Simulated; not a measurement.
# Bi2S2Ni2, CAM-B3LYP: a self-consistent calculation at fixed positions

Program: an electronic-structure code (development build), plane waves with its own PAW datasets. The cell is a known structure type with other elements put in, at an estimated volume. It was generated, and needn't be a real material.

## Input

Lengths are in Å, energies in eV and positions fractional. Keys for the starting density, mixing and convergence are left out.

```yaml
crystal:
  lattice:
    - [3.74285797, 0.0, 0.0]
    - [0.0, 3.74285797, 0.0]
    - [0.0, 0.0, 8.50841285]
  atoms:
    - { symbol: Bi, position: [0.0, 0.0, 0.0] }
    - { symbol: Bi, position: [0.5, 0.5, 0.0] }
    - { symbol: S, position: [0.0, 0.5, 0.622] }
    - { symbol: S, position: [0.5, 0.0, 0.378] }
    - { symbol: Ni, position: [0.0, 0.5, 0.271], spin: 2.0 }
    - { symbol: Ni, position: [0.5, 0.0, 0.729], spin: -2.0 }
kpoints:
  mp_grid: { grid: [5, 5, 2], shift: [0, 0, 0] }
magnetization:
  spin_polarized: true
scf:
  occupations: { method: gaussian, width: 0.2133 }
hamiltonian:
  pseudopotentials: { kind: paw }
  xc: cam_b3lyp
basis:
  ecutwfc: 420
```

## Result

- Free energy: -38362.2521 eV per cell, -6393.7087 eV per atom (its zero depends on the PAW datasets)
- Energy extrapolated to zero smearing: -38362.2521 eV per cell
- Valence electrons: 78
- k-points at the start of the run: 12
- Spin: collinear
- Total spin moment of the cell: about -0.1 μB

Electrons near each atom are the smooth valence density's integral over a sphere (radii in Å: Bi 1.40, S 1.32, Ni 1.38). The spheres may overlap, only waves up to 11 Å⁻¹ are summed, and the values aren't ionic charges. The spin moments are the program's own, from other spheres that don't overlap.

| Atom | Electrons | Spin moment, μB |
|---|---|---|
| Bi 1 | 13.30 | 0.00 |
| Bi 2 | 13.30 | 0.00 |
| S 3 | 5.06 | -0.20 |
| S 4 | 5.07 | 0.11 |
| Ni 5 | 17.09 | 1.01 |
| Ni 6 | 17.09 | -1.00 |

Long-wave Fourier components of the smooth valence density, as its integral over the cell times exp(-iG·r), in electrons:

| h k l | d, Å | Re | Im |
|---|---|---|---|
| 0 0 1 | 8.508 | 14.7 | 0.00 |
| 0 0 2 | 4.254 | -8.48 | 0.00 |
| 0 1 1 | 3.426 | 0.00 | 24.0 |
| 0 1 -1 | 3.426 | 0.00 | -24.0 |
| 1 0 1 | 3.426 | 0.00 | -24.0 |
| 1 0 -1 | 3.426 | 0.00 | 24.0 |
| 0 0 3 | 2.836 | 28.2 | 0.00 |
| 0 1 2 | 2.810 | 0.00 | -2.11 |
| 0 1 -2 | 2.810 | 0.00 | 2.11 |
| 1 0 2 | 2.810 | 0.00 | 2.11 |
| 1 0 -2 | 2.810 | 0.00 | -2.11 |
| 1 1 0 | 2.647 | -16.0 | 0.00 |
| 1 -1 0 | 2.647 | -16.0 | 0.00 |
| 1 1 1 | 2.527 | 18.5 | 0.00 |

This state isn't known to be the ground state.
